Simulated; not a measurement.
# SeH2, a composed functional: a self-consistent calculation at fixed positions

Program: an electronic-structure code (development build), plane waves with its own PAW datasets. The system is an isolated atom, molecule or cluster in a periodic box.

## Input

Lengths are in Å, energies in eV and positions fractional. Keys for the starting density, mixing and convergence are left out.

```yaml
crystal:
  lattice:
    - [9.636934, 0.0, 0.0]
    - [0.0, 8.563029, 0.0]
    - [0.0, 0.0, 7.751084]
  atoms:
    - { symbol: Se, position: [0.511426048, 0.433208686, 0.521411604] }
    - { symbol: H, position: [0.615066501, 0.566791314, 0.478588396] }
    - { symbol: H, position: [0.384933499, 0.533179461, 0.51717165] }
kpoints:
  mp_grid: { grid: [1, 1, 1], shift: [0.0, 0.0, 0.0] }
magnetization:
  spin_polarized: false
scf:
  occupations: { method: fermi_dirac }
  lower_state_search: "off"
hamiltonian:
  pseudopotentials: { kind: paw }
  xc: { exchange: { rpbe: 0.72, rpw86: 0.28 }, correlation: pbe }
basis:
  ecutwfc: 420
```

## Result

- Free energy: -5514.7854 eV per cell, -1838.2618 eV per atom (its zero depends on the PAW datasets)
- Energy extrapolated to zero smearing: -5514.7854 eV per cell
- Valence electrons: 18
- k-points at the start of the run: 1
- Spin: not polarised

Electrons near each atom are the smooth valence density's integral over a sphere (radii in Å: Se 1.40, H 0.66). The spheres may overlap, only waves up to 11 Å⁻¹ are summed, and the values aren't ionic charges.

| Atom | Electrons |
|---|---|
| Se 1 | 15.17 |
| H 2 | 0.64 |
| H 3 | 0.69 |

Long-wave Fourier components of the smooth valence density, as its integral over the cell times exp(-iG·r), in electrons:

| h k l | d, Å | Re | Im |
|---|---|---|---|
| 1 0 0 | 9.637 | -16.8 | 1.11 |
| 0 1 0 | 8.563 | -15.6 | -5.65 |
| 0 0 1 | 7.751 | -16.5 | 1.98 |
| 1 1 0 | 6.401 | 14.9 | 4.61 |
| 1 -1 0 | 6.401 | 14.2 | -6.46 |
| 1 0 1 | 6.040 | 15.4 | -2.91 |
| 1 0 -1 | 6.040 | 15.5 | 0.88 |
| 0 1 1 | 5.747 | 15.1 | 3.47 |
| 0 1 -1 | 5.747 | 13.6 | 6.95 |
| 1 1 1 | 4.936 | -14.4 | -2.50 |
| 1 1 -1 | 4.936 | -13.0 | -6.04 |
| 1 -1 1 | 4.936 | -12.4 | 7.53 |
| 1 -1 -1 | 4.936 | -13.9 | 4.40 |
| 2 0 0 | 4.819 | 13.8 | -1.96 |

This state isn't known to be the ground state.
